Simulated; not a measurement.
# Co4Rh5As3, PBE: a self-consistent calculation at fixed positions

Program: an electronic-structure code (development build), plane waves with its own PAW datasets. The system is an isolated atom, molecule or cluster in a periodic box.

## Input

Lengths are in Å, energies in eV and positions fractional. Keys for the starting density, mixing and convergence are left out.

```yaml
crystal:
  lattice:
    - [15.839394, 0.0, 0.0]
    - [0.0, 17.307098, 0.0]
    - [0.0, 0.0, 15.902411]
  atoms:
    - { symbol: Co, position: [0.63019835, 0.493204409, 0.531867574] }
    - { symbol: Rh, position: [0.51545609, 0.57852011, 0.616061386] }
    - { symbol: Co, position: [0.395238551, 0.466062543, 0.603681278] }
    - { symbol: Co, position: [0.483759301, 0.467591956, 0.368336222] }
    - { symbol: Co, position: [0.529302235, 0.582208658, 0.454698679] }
    - { symbol: Rh, position: [0.584713224, 0.364540913, 0.453513526] }
    - { symbol: Rh, position: [0.36980165, 0.542413915, 0.450623079] }
    - { symbol: As, position: [0.437395272, 0.66155887, 0.520459884] }
    - { symbol: As, position: [0.506216339, 0.472797284, 0.503967746] }
    - { symbol: Rh, position: [0.547974672, 0.400799061, 0.631663778] }
    - { symbol: Rh, position: [0.398860982, 0.373021078, 0.465293387] }
    - { symbol: As, position: [0.401889259, 0.33844113, 0.623597412] }
kpoints:
  mp_grid: { grid: [1, 1, 1], shift: [0.0, 0.0, 0.0] }
magnetization:
  spin_polarized: false
scf:
  occupations: { method: gaussian, width: 0.0157 }
  lower_state_search: "off"
hamiltonian:
  pseudopotentials: { kind: paw }
  xc: pbe
basis:
  ecutwfc: 420
```

## Result

- Free energy: -67066.4943 eV per cell, -5588.8745 eV per atom (its zero depends on the PAW datasets)
- Energy extrapolated to zero smearing: -67066.4802 eV per cell
- Valence electrons: 198
- k-points at the start of the run: 1
- Spin: not polarised

Electrons near each atom are the smooth valence density's integral over a sphere (radii in Å: Co 1.39, Rh 1.40, As 1.40). The spheres may overlap, only waves up to 11 Å⁻¹ are summed, and the values aren't ionic charges.

| Atom | Electrons |
|---|---|
| Co 1 | 16.70 |
| Rh 2 | 16.09 |
| Co 3 | 16.54 |
| Co 4 | 16.50 |
| Co 5 | 16.97 |
| Rh 6 | 16.01 |
| Rh 7 | 16.03 |
| As 8 | 14.02 |
| As 9 | 15.40 |
| Rh 10 | 16.06 |
| Rh 11 | 16.04 |
| As 12 | 13.97 |

Long-wave Fourier components of the smooth valence density, as its integral over the cell times exp(-iG·r), in electrons:

| h k l | d, Å | Re | Im |
|---|---|---|---|
| 0 1 0 | 17.307 | -162 | -23.8 |
| 0 0 1 | 15.902 | -169 | 19.0 |
| 1 0 0 | 15.839 | -170 | -17.4 |
| 0 1 1 | 11.710 | 144 | 3.92 |
| 0 1 -1 | 11.710 | 132 | 29.7 |
| 1 1 0 | 11.685 | 137 | 29.4 |
| 1 -1 0 | 11.685 | 140 | -7.03 |
| 1 0 1 | 11.222 | 146 | -2.10 |
| 1 0 -1 | 11.222 | 142 | 29.8 |
| 1 1 1 | 9.416 | -122 | -14.9 |
| 1 1 -1 | 9.416 | -114 | -27.1 |
| 1 -1 1 | 9.416 | -112 | 18.8 |
| 1 -1 -1 | 9.416 | -122 | -11.4 |
| 0 2 0 | 8.653 | 80.3 | 30.9 |

This state isn't known to be the ground state.
